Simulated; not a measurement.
# LiO, PBE: a self-consistent calculation at fixed positions

Program: an electronic-structure code (development build), plane waves with its own PAW datasets. The system is an isolated atom, molecule or cluster in a periodic box.

## Input

Lengths are in Å, energies in eV and positions fractional. Keys for the starting density, mixing and convergence are left out.

```yaml
crystal:
  lattice:
    - [12.425888, 0.0, 0.0]
    - [0.0, 10.284868, 0.0]
    - [0.0, 0.0, 9.339367]
  atoms:
    - { symbol: Li, position: [0.009646, 0.3753, 0.947957] }
    - { symbol: O, position: [0.136028, 0.324323, 0.866904] }
kpoints:
  mp_grid: { grid: [1, 1, 1], shift: [0.0, 0.0, 0.0] }
magnetization:
  spin_polarized: false
scf:
  occupations: { method: gaussian, width: 0.0209 }
  lower_state_search: "off"
hamiltonian:
  pseudopotentials: { kind: paw }
  xc: pbe
basis:
  ecutwfc: 420
```

## Result

- Free energy: -768.1001 eV per cell, -384.0500 eV per atom (its zero depends on the PAW datasets)
- Energy extrapolated to zero smearing: -768.0907 eV per cell
- Valence electrons: 9
- k-points at the start of the run: 1
- Spin: not polarised

Electrons near each atom are the smooth valence density's integral over a sphere (radii in Å: Li 1.40, O 0.95). The spheres may overlap, only waves up to 11 Å⁻¹ are summed, and the values aren't ionic charges.

| Atom | Electrons |
|---|---|
| Li 1 | 2.82 |
| O 2 | 5.32 |

Long-wave Fourier components of the smooth valence density, as its integral over the cell times exp(-iG·r), in electrons:

| h k l | d, Å | Re | Im |
|---|---|---|---|
| 1 0 0 | 12.426 | 6.54 | -5.12 |
| 0 1 0 | 10.285 | -4.47 | -7.35 |
| 0 0 1 | 9.339 | 6.38 | 5.49 |
| 1 1 0 | 7.923 | -7.75 | -2.98 |
| 1 -1 0 | 7.923 | 0.96 | 7.51 |
| 1 0 1 | 7.466 | 8.33 | 0.45 |
| 1 0 -1 | 7.466 | 1.26 | -7.10 |
| 0 1 1 | 6.914 | 1.30 | -7.71 |
| 0 1 -1 | 6.914 | -7.89 | -2.57 |
| 2 0 0 | 6.213 | 1.32 | -6.33 |
| 1 1 1 | 6.042 | -3.86 | -7.16 |
| 1 1 -1 | 6.042 | -6.99 | 2.54 |
| 1 -1 1 | 6.042 | -4.45 | 6.49 |
| 1 -1 -1 | 6.042 | 4.89 | 4.08 |

This state isn't known to be the ground state.
